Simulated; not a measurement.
# Se2Ge2Sr2, HSE06: a self-consistent calculation at fixed positions

Program: an electronic-structure code (development build), plane waves with its own PAW datasets. The cell is a known structure type with other elements put in, then strained and with its atoms displaced. It was generated, and needn't be a real material.

## Input

Lengths are in Å, energies in eV and positions fractional. Keys for the starting density, mixing and convergence are left out.

```yaml
crystal:
  lattice:
    - [3.964636, -0.043464, -0.054765]
    - [-0.043464, 3.925516, 0.008457]
    - [-0.1217, 0.018792, 8.956954]
  atoms:
    - { symbol: Se, position: [0.012953, 0.566092, 0.624753] }
    - { symbol: Se, position: [0.514539, 0.03491, 0.392513] }
    - { symbol: Ge, position: [0.040732, 0.989607, 0.98856] }
    - { symbol: Ge, position: [0.533733, 0.44651, 0.005911] }
    - { symbol: Sr, position: [0.030839, 0.461684, 0.275918] }
    - { symbol: Sr, position: [0.506852, 0.014446, 0.76235] }
kpoints:
  mp_grid: { grid: [3, 3, 1], shift: [0, 0, 0] }
magnetization:
  spin_polarized: false
scf:
  occupations: { method: gaussian, width: 0.0642 }
hamiltonian:
  pseudopotentials: { kind: paw }
  xc: hse06
basis:
  ecutwfc: 420
```

## Result

The hybrid ran on the mesh above. Its free energy and density were then corrected to a 5×5×2 mesh, by adding the change that a PBE run showed between the two meshes.

- Free energy: -26628.4216 eV per cell, -4438.0703 eV per atom (its zero depends on the PAW datasets)
- Valence electrons: 80
- k-points at the start of the run: 5
- Spin: not polarised

Electrons near each atom are the smooth valence density's integral over a sphere (radii in Å: Se 1.40, Ge 1.40, Sr 1.40). The spheres may overlap, only waves up to 11 Å⁻¹ are summed, and the values aren't ionic charges.

| Atom | Electrons |
|---|---|
| Se 1 | 14.95 |
| Se 2 | 15.02 |
| Ge 3 | 12.83 |
| Ge 4 | 12.84 |
| Sr 5 | 8.20 |
| Sr 6 | 8.26 |

Long-wave Fourier components of the smooth valence density, as its integral over the cell times exp(-iG·r), in electrons:

| h k l | d, Å | Re | Im |
|---|---|---|---|
| 0 0 1 | 8.954 | 2.96 | 1.80 |
| 0 0 2 | 4.477 | 12.9 | 3.73 |
| 1 0 0 | 3.963 | -0.28 | -1.27 |
| 0 1 0 | 3.925 | 1.55 | -2.60 |
| 1 0 -1 | 3.661 | -0.99 | -6.66 |
| 0 1 1 | 3.600 | -5.63 | -7.20 |
| 0 1 -1 | 3.590 | 6.61 | -0.88 |
| 1 0 1 | 3.588 | -0.23 | 5.88 |
| 1 0 -2 | 3.009 | -1.17 | 19.2 |
| 0 0 3 | 2.985 | 32.6 | -1.45 |
| 0 1 2 | 2.957 | 9.21 | 19.9 |
| 0 1 -2 | 2.946 | -4.35 | -23.1 |
| 1 0 2 | 2.928 | -3.29 | -17.9 |
| 1 -1 0 | 2.820 | -11.7 | -10.9 |

This state isn't known to be the ground state.
